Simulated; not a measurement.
# Ti2Co4O8, a composed functional: a self-consistent calculation at fixed positions

Program: an electronic-structure code (development build), plane waves with its own PAW datasets. The cell is a known structure type with other elements put in, at an estimated volume. It was generated, and needn't be a real material.

## Input

Lengths are in Å, energies in eV and positions fractional. Keys for the starting density, mixing and convergence are left out.

```yaml
crystal:
  lattice:
    - [0.0, 3.89526282, 3.89526282]
    - [3.89526282, 0.0, 3.89526282]
    - [3.89526282, 3.89526282, 0.0]
  atoms:
    - { symbol: Ti, position: [0.125, 0.125, 0.125] }
    - { symbol: Ti, position: [0.875, 0.875, 0.875] }
    - { symbol: Co, position: [0.5, 0.5, 0.5] }
    - { symbol: Co, position: [0.0, 0.5, 0.5] }
    - { symbol: Co, position: [0.5, 0.5, 0.0] }
    - { symbol: Co, position: [0.5, 0.0, 0.5] }
    - { symbol: O, position: [0.2644, 0.2644, 0.2644] }
    - { symbol: O, position: [0.2932, 0.7356, 0.7356] }
    - { symbol: O, position: [0.2644, 0.2644, 0.7068] }
    - { symbol: O, position: [0.7356, 0.2932, 0.7356] }
    - { symbol: O, position: [0.7068, 0.2644, 0.2644] }
    - { symbol: O, position: [0.7356, 0.7356, 0.7356] }
    - { symbol: O, position: [0.2644, 0.7068, 0.2644] }
    - { symbol: O, position: [0.7356, 0.7356, 0.2932] }
kpoints:
  mp_grid: { grid: [4, 4, 4], shift: [0.0, 0.0, 0.0] }
magnetization:
  spin_polarized: false
scf:
  occupations: { method: fermi_dirac }
  lower_state_search: "off"
hamiltonian:
  pseudopotentials: { kind: paw }
  xc: { exchange: r2scan, correlation: pbe }
basis:
  ecutwfc: 500
```

## Result

- Free energy: -30083.6090 eV per cell, -2148.8292 eV per atom (its zero depends on the PAW datasets)
- Energy extrapolated to zero smearing: -30083.3660 eV per cell
- Valence electrons: 140
- k-points at the start of the run: 8
- Spin: not polarised

Electrons near each atom are the smooth valence density's integral over a sphere (radii in Å: Ti 1.40, Co 1.39, O 0.95). The spheres may overlap, only waves up to 11 Å⁻¹ are summed, and the values aren't ionic charges.

| Atom | Electrons |
|---|---|
| Ti 1 | 12.08 |
| Ti 2 | 12.08 |
| Co 3 | 18.85 |
| Co 4 | 18.85 |
| Co 5 | 18.85 |
| Co 6 | 18.85 |
| O 7 | 5.95 |
| O 8 | 5.95 |
| O 9 | 5.95 |
| O 10 | 5.95 |
| O 11 | 5.95 |
| O 12 | 5.95 |
| O 13 | 5.95 |
| O 14 | 5.95 |

Long-wave Fourier components of the smooth valence density, as its integral over the cell times exp(-iG·r), in electrons:

| h k l | d, Å | Re | Im |
|---|---|---|---|
| 0 1 0 | 4.498 | -21.8 | 0.00 |
| 1 0 0 | 4.498 | -21.8 | 0.00 |
| 0 0 1 | 4.498 | -21.8 | 0.00 |
| 1 1 1 | 4.498 | 21.8 | 0.00 |
| 1 -1 0 | 2.754 | 14.6 | 0.00 |
| 0 1 -1 | 2.754 | 14.6 | 0.00 |
| 1 0 -1 | 2.754 | 14.6 | 0.00 |
| 1 2 1 | 2.754 | -14.6 | 0.00 |
| 2 1 1 | 2.754 | -14.6 | 0.00 |
| 1 1 2 | 2.754 | -14.6 | 0.00 |
| 1 2 0 | 2.349 | -28.8 | 0.00 |
| 2 1 0 | 2.349 | -28.8 | 0.00 |
| 0 2 1 | 2.349 | -28.8 | 0.00 |
| 1 1 -1 | 2.349 | 28.8 | 0.00 |

This state isn't known to be the ground state.
